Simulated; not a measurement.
# Sn4Ir2, a composed functional: a self-consistent calculation at fixed positions

Program: an electronic-structure code (development build), plane waves with its own PAW datasets. The cell is a known structure type with other elements put in, at an estimated volume. It was generated, and needn't be a real material.

## Input

Lengths are in Å, energies in eV and positions fractional. Keys for the starting density, mixing and convergence are left out.

```yaml
crystal:
  lattice:
    - [-3.17706, 3.17706, 2.83096]
    - [3.17706, -3.17706, 2.83096]
    - [3.17706, 3.17706, -2.83096]
  atoms:
    - { symbol: Sn, position: [0.665, 0.165, 0.83] }
    - { symbol: Sn, position: [0.165, 0.335, 0.5] }
    - { symbol: Sn, position: [0.335, 0.835, 0.17] }
    - { symbol: Sn, position: [0.835, 0.665, 0.5] }
    - { symbol: Ir, position: [0.25, 0.25, 0.0] }
    - { symbol: Ir, position: [0.75, 0.75, 0.0] }
kpoints:
  mp_grid: { grid: [4, 4, 4], shift: [0.0, 0.0, 0.0] }
magnetization:
  spin_polarized: false
scf:
  occupations: { method: cold, width: 0.1671 }
  lower_state_search: "off"
hamiltonian:
  pseudopotentials: { kind: paw }
  xc: { exchange: r2scan, correlation: pbe }
basis:
  ecutwfc: 500
```

## Result

- Free energy: -48047.6900 eV per cell, -8007.9483 eV per atom (its zero depends on the PAW datasets)
- Energy extrapolated to zero smearing: -48047.6893 eV per cell
- Valence electrons: 90
- k-points at the start of the run: 13
- Spin: not polarised

Electrons near each atom are the smooth valence density's integral over a sphere (radii in Å: Sn 1.40, Ir 1.40). The spheres may overlap, only waves up to 11 Å⁻¹ are summed, and the values aren't ionic charges.

| Atom | Electrons |
|---|---|
| Sn 1 | 12.35 |
| Sn 2 | 12.35 |
| Sn 3 | 12.35 |
| Sn 4 | 12.35 |
| Ir 5 | 16.22 |
| Ir 6 | 16.22 |

Long-wave Fourier components of the smooth valence density, as the integral over the cell of the density times exp(-iG·r), in electrons:

| h k l | d, Å | Re | Im |
|---|---|---|---|
| 0 0 1 | 4.493 | 15.5 | 0.00 |
| 1 -1 0 | 4.493 | 15.5 | 0.00 |
| 1 -1 1 | 3.177 | 4.81 | 0.00 |
| 1 -1 -1 | 3.177 | 4.81 | 0.00 |
| 1 1 -1 | 2.831 | 11.9 | 0.00 |
| 0 1 1 | 2.540 | 21.0 | 0.00 |
| 0 1 -2 | 2.540 | -21.0 | 0.00 |
| 1 0 1 | 2.540 | -21.0 | 0.00 |
| 1 0 -2 | 2.540 | 21.0 | 0.00 |
| 1 -2 0 | 2.540 | -21.0 | 0.00 |
| 1 -2 1 | 2.540 | 21.0 | 0.00 |
| 2 -1 0 | 2.540 | 21.0 | 0.00 |
| 2 -1 -1 | 2.540 | -21.0 | 0.00 |
| 0 2 -1 | 2.395 | -22.2 | 0.00 |

This state isn't known to be the ground state.
